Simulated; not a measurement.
# SiSe2, a composed functional: a self-consistent calculation at fixed positions

Program: an electronic-structure code (development build), plane waves with its own PAW datasets. The cell is a known structure type with other elements put in, at an estimated volume, with no exact symmetry. It was generated, and needn't be a real material.

## Input

Lengths are in Å, energies in eV and positions fractional. Keys for the starting density, mixing and convergence are left out.

```yaml
crystal:
  lattice:
    - [4.02049815, -0.03589731, -0.0315186]
    - [-2.04133687, 3.49340359, -0.01236719]
    - [-0.04941297, -0.05091703, 6.22177275]
  atoms:
    - { symbol: Si, position: [0.024268, 0.066343, 0.002679] }
    - { symbol: Se, position: [0.391336, 0.692281, 0.247373] }
    - { symbol: Se, position: [0.698117, 0.301745, 0.709669] }
kpoints:
  mp_grid: { grid: [5, 5, 3], shift: [0.5, 0.5, 0.5] }
magnetization:
  spin_polarized: false
scf:
  occupations: { method: fermi_dirac }
  lower_state_search: "off"
hamiltonian:
  pseudopotentials: { kind: paw }
  xc: { exchange: rpw86, correlation: pbe }
basis:
  ecutwfc: 420
```

## Result

- Free energy: -11652.3831 eV per cell, -3884.1277 eV per atom (its zero depends on the PAW datasets)
- Energy extrapolated to zero smearing: -11652.3504 eV per cell
- Valence electrons: 36
- k-points at the start of the run: 38
- Spin: not polarised

Electrons near each atom are the smooth valence density's integral over a sphere (radii in Å: Si 1.40, Se 1.40). The spheres may overlap, only waves up to 11 Å⁻¹ are summed, and the values aren't ionic charges.

| Atom | Electrons |
|---|---|
| Si 1 | 2.76 |
| Se 2 | 14.73 |
| Se 3 | 14.66 |

Long-wave Fourier components of the smooth valence density, as its integral over the cell times exp(-iG·r), in electrons:

| h k l | d, Å | Re | Im |
|---|---|---|---|
| 0 0 1 | 6.221 | -0.55 | -0.46 |
| 1 -1 0 | 3.507 | -11.8 | 4.43 |
| 0 1 0 | 3.475 | -6.70 | -0.68 |
| 1 0 0 | 3.453 | -11.6 | 3.50 |
| 0 0 2 | 3.110 | -19.7 | -5.78 |
| 1 -1 -1 | 3.062 | -13.8 | 7.16 |
| 0 1 -1 | 3.055 | -18.6 | 1.85 |
| 1 -1 1 | 3.048 | 19.8 | -2.94 |
| 1 0 -1 | 3.047 | 18.6 | -7.95 |
| 0 1 1 | 3.012 | 21.8 | 2.84 |
| 1 0 1 | 2.991 | -15.1 | 2.21 |
| 0 1 -2 | 2.337 | 9.72 | -2.54 |
| 1 0 -2 | 2.337 | 5.89 | -3.41 |
| 1 -1 -2 | 2.333 | 11.6 | -7.18 |

This state isn't known to be the ground state.
